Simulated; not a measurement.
# MgI2, r2SCAN: a self-consistent calculation at fixed positions

Program: an electronic-structure code (development build), plane waves with its own PAW datasets. The cell is strained, with displaced atoms. It was generated, and needn't be a real material.

## Input

Lengths are in Å, energies in eV and positions fractional. Keys for the starting density, mixing and convergence are left out.

```yaml
crystal:
  lattice:
    - [4.266298, 0.039227, 0.018164]
    - [-2.099177, 3.626042, 0.02352]
    - [0.030186, 0.06256, 7.051525]
  atoms:
    - { symbol: Mg, position: [0.974074, 0.030843, 0.987811] }
    - { symbol: I, position: [0.304149, 0.626658, 0.256265] }
    - { symbol: I, position: [0.656769, 0.370806, 0.756599] }
kpoints:
  mp_grid: { grid: [5, 5, 3], shift: [0.0, 0.0, 0.0] }
magnetization:
  spin_polarized: false
scf:
  occupations: { method: gaussian, width: 0.0162 }
  lower_state_search: "off"
hamiltonian:
  pseudopotentials: { kind: paw }
  xc: r2scan
basis:
  ecutwfc: 500
```

## Result

- Free energy: -16986.0016 eV per cell, -5662.0005 eV per atom (its zero depends on the PAW datasets)
- Energy extrapolated to zero smearing: -16986.0016 eV per cell
- Valence electrons: 44
- k-points at the start of the run: 38
- Spin: not polarised

Electrons near each atom are the smooth valence density's integral over a sphere (radii in Å: Mg 1.40, I 1.40). The spheres may overlap, only waves up to 11 Å⁻¹ are summed, and the values aren't ionic charges.

| Atom | Electrons |
|---|---|
| Mg 1 | 8.67 |
| I 2 | 15.11 |
| I 3 | 15.13 |

Long-wave Fourier components of the smooth valence density, as its integral over the cell times exp(-iG·r), in electrons:

| h k l | d, Å | Re | Im |
|---|---|---|---|
| 0 0 1 | 7.051 | 9.01 | 0.62 |
| 1 0 0 | 3.712 | -3.05 | -0.07 |
| 1 -1 0 | 3.652 | -0.73 | 1.75 |
| 0 1 0 | 3.645 | -8.93 | -1.60 |
| 0 0 2 | 3.525 | -15.5 | 3.01 |
| 1 0 1 | 3.306 | -12.5 | 0.12 |
| 1 0 -1 | 3.263 | 26.3 | 3.77 |
| 0 1 1 | 3.261 | 22.7 | -1.35 |
| 1 -1 -1 | 3.245 | -13.2 | -1.13 |
| 1 -1 1 | 3.241 | 26.8 | 4.56 |
| 0 1 -1 | 3.215 | -8.56 | -2.70 |
| 1 0 2 | 2.577 | 13.9 | 2.36 |
| 0 1 2 | 2.557 | 18.6 | -1.13 |
| 1 -1 -2 | 2.539 | 11.9 | 2.43 |

This state isn't known to be the ground state.
